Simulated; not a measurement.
# Ag2Ta4Te8, a composed functional: a self-consistent calculation at fixed positions

Program: an electronic-structure code (development build), plane waves with its own PAW datasets. The cell is a known structure type with other elements put in, at an estimated volume. It was generated, and needn't be a real material.

## Input

Lengths are in Å, energies in eV and positions fractional. Keys for the starting density, mixing and convergence are left out.

```yaml
crystal:
  lattice:
    - [0.0, 5.757596, 5.757596]
    - [5.757596, 0.0, 5.757596]
    - [5.757596, 5.757596, 0.0]
  atoms:
    - { symbol: Ag, position: [0.125, 0.125, 0.125] }
    - { symbol: Ag, position: [0.875, 0.875, 0.875] }
    - { symbol: Ta, position: [0.5, 0.5, 0.5] }
    - { symbol: Ta, position: [0.0, 0.5, 0.5] }
    - { symbol: Ta, position: [0.5, 0.5, 0.0] }
    - { symbol: Ta, position: [0.5, 0.0, 0.5] }
    - { symbol: Te, position: [0.262, 0.262, 0.262] }
    - { symbol: Te, position: [0.286, 0.738, 0.738] }
    - { symbol: Te, position: [0.262, 0.262, 0.714] }
    - { symbol: Te, position: [0.738, 0.286, 0.738] }
    - { symbol: Te, position: [0.714, 0.262, 0.262] }
    - { symbol: Te, position: [0.738, 0.738, 0.738] }
    - { symbol: Te, position: [0.262, 0.714, 0.262] }
    - { symbol: Te, position: [0.738, 0.738, 0.286] }
kpoints:
  mp_grid: { grid: [3, 3, 3], shift: [0.0, 0.0, 0.0] }
magnetization:
  spin_polarized: false
scf:
  occupations: { method: fermi_dirac, width: 0.0914 }
  lower_state_search: "off"
hamiltonian:
  pseudopotentials: { kind: paw }
  xc: { exchange: { rpw86: 0.13, b88: 0.87 }, correlation: lyp }
basis:
  ecutwfc: 420
```

## Result

- Free energy: -111070.6424 eV per cell, -7933.6173 eV per atom (its zero depends on the PAW datasets)
- Energy extrapolated to zero smearing: -111070.4678 eV per cell
- Valence electrons: 218
- k-points at the start of the run: 4
- Spin: not polarised

Electrons near each atom are the smooth valence density's integral over a sphere (radii in Å: Ag 1.40, Ta 1.40, Te 1.40). The spheres may overlap, only waves up to 11 Å⁻¹ are summed, and the values aren't ionic charges.

| Atom | Electrons |
|---|---|
| Ag 1 | 18.13 |
| Ag 2 | 18.13 |
| Ta 3 | 11.23 |
| Ta 4 | 11.23 |
| Ta 5 | 11.23 |
| Ta 6 | 11.23 |
| Te 7 | 14.35 |
| Te 8 | 14.35 |
| Te 9 | 14.35 |
| Te 10 | 14.35 |
| Te 11 | 14.35 |
| Te 12 | 14.35 |
| Te 13 | 14.35 |
| Te 14 | 14.35 |

Long-wave Fourier components of the smooth valence density, as its integral over the cell times exp(-iG·r), in electrons:

| h k l | d, Å | Re | Im |
|---|---|---|---|
| 0 0 1 | 6.648 | -10.3 | 0.00 |
| 0 1 0 | 6.648 | -10.3 | 0.00 |
| 1 0 0 | 6.648 | -10.3 | 0.00 |
| 1 1 1 | 6.648 | 10.3 | 0.00 |
| 0 1 -1 | 4.071 | 32.1 | 0.00 |
| 1 0 -1 | 4.071 | 32.1 | 0.00 |
| 1 1 2 | 4.071 | -32.1 | 0.00 |
| 1 2 1 | 4.071 | -32.1 | 0.00 |
| 1 -1 0 | 4.071 | 32.1 | 0.00 |
| 2 1 1 | 4.071 | -32.1 | 0.00 |
| 1 1 -1 | 3.472 | 31.6 | 0.00 |
| 1 2 0 | 3.472 | -31.6 | 0.00 |
| 2 1 0 | 3.472 | -31.6 | 0.00 |
| 2 2 1 | 3.472 | -31.6 | 0.00 |

This state isn't known to be the ground state.
